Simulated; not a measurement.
# In2Nb6, PBE: a self-consistent calculation at fixed positions

Program: an electronic-structure code (development build), plane waves with its own PAW datasets. The cell is a known structure type with other elements put in, at an estimated volume. It was generated, and needn't be a real material.

## Input

Lengths are in Å, energies in eV and positions fractional. Keys for the starting density, mixing and convergence are left out.

```yaml
crystal:
  lattice:
    - [5.34897857, 0.0, 0.0]
    - [0.0, 5.34897857, 0.0]
    - [0.0, 0.0, 5.34897857]
  atoms:
    - { symbol: In, position: [0.0, 0.0, 0.0] }
    - { symbol: In, position: [0.5, 0.5, 0.5] }
    - { symbol: Nb, position: [0.25, 0.0, 0.5] }
    - { symbol: Nb, position: [0.5, 0.75, 0.0] }
    - { symbol: Nb, position: [0.75, 0.0, 0.5] }
    - { symbol: Nb, position: [0.5, 0.25, 0.0] }
    - { symbol: Nb, position: [0.0, 0.5, 0.75] }
    - { symbol: Nb, position: [0.0, 0.5, 0.25] }
kpoints:
  mp_grid: { grid: [4, 4, 4], shift: [0.5, 0.5, 0.5] }
magnetization:
  spin_polarized: false
scf:
  occupations: { method: fermi_dirac }
  lower_state_search: "off"
hamiltonian:
  pseudopotentials: { kind: paw }
  xc: pbe
basis:
  ecutwfc: 420
```

## Result

- Free energy: -38509.4296 eV per cell, -4813.6787 eV per atom (its zero depends on the PAW datasets)
- Energy extrapolated to zero smearing: -38509.2268 eV per cell
- Valence electrons: 104
- k-points at the start of the run: 4
- Spin: not polarised

Electrons near each atom are the smooth valence density's integral over a sphere (radii in Å: In 1.40, Nb 1.40). The spheres may overlap, only waves up to 11 Å⁻¹ are summed, and the values aren't ionic charges.

| Atom | Electrons |
|---|---|
| In 1 | 11.79 |
| In 2 | 11.79 |
| Nb 3 | 11.36 |
| Nb 4 | 11.36 |
| Nb 5 | 11.36 |
| Nb 6 | 11.36 |
| Nb 7 | 11.36 |
| Nb 8 | 11.36 |

Long-wave Fourier components of the smooth valence density, as its integral over the cell times exp(-iG·r), in electrons:

| h k l | d, Å | Re | Im |
|---|---|---|---|
| 0 1 1 | 3.782 | 1.13 | 0.00 |
| 0 1 -1 | 3.782 | 1.13 | 0.00 |
| 1 0 1 | 3.782 | 1.13 | 0.00 |
| 1 0 -1 | 3.782 | 1.13 | 0.00 |
| 1 1 0 | 3.782 | 1.13 | 0.00 |
| 1 -1 0 | 3.782 | 1.13 | 0.00 |
| 0 0 2 | 2.675 | 25.4 | 0.00 |
| 0 2 0 | 2.675 | 25.4 | 0.00 |
| 2 0 0 | 2.675 | 25.4 | 0.00 |
| 0 1 2 | 2.392 | 20.0 | 0.00 |
| 0 1 -2 | 2.392 | 20.0 | 0.00 |
| 0 2 1 | 2.392 | -20.0 | 0.00 |
| 0 2 -1 | 2.392 | -20.0 | 0.00 |
| 1 0 2 | 2.392 | -20.0 | 0.00 |

This state isn't known to be the ground state.
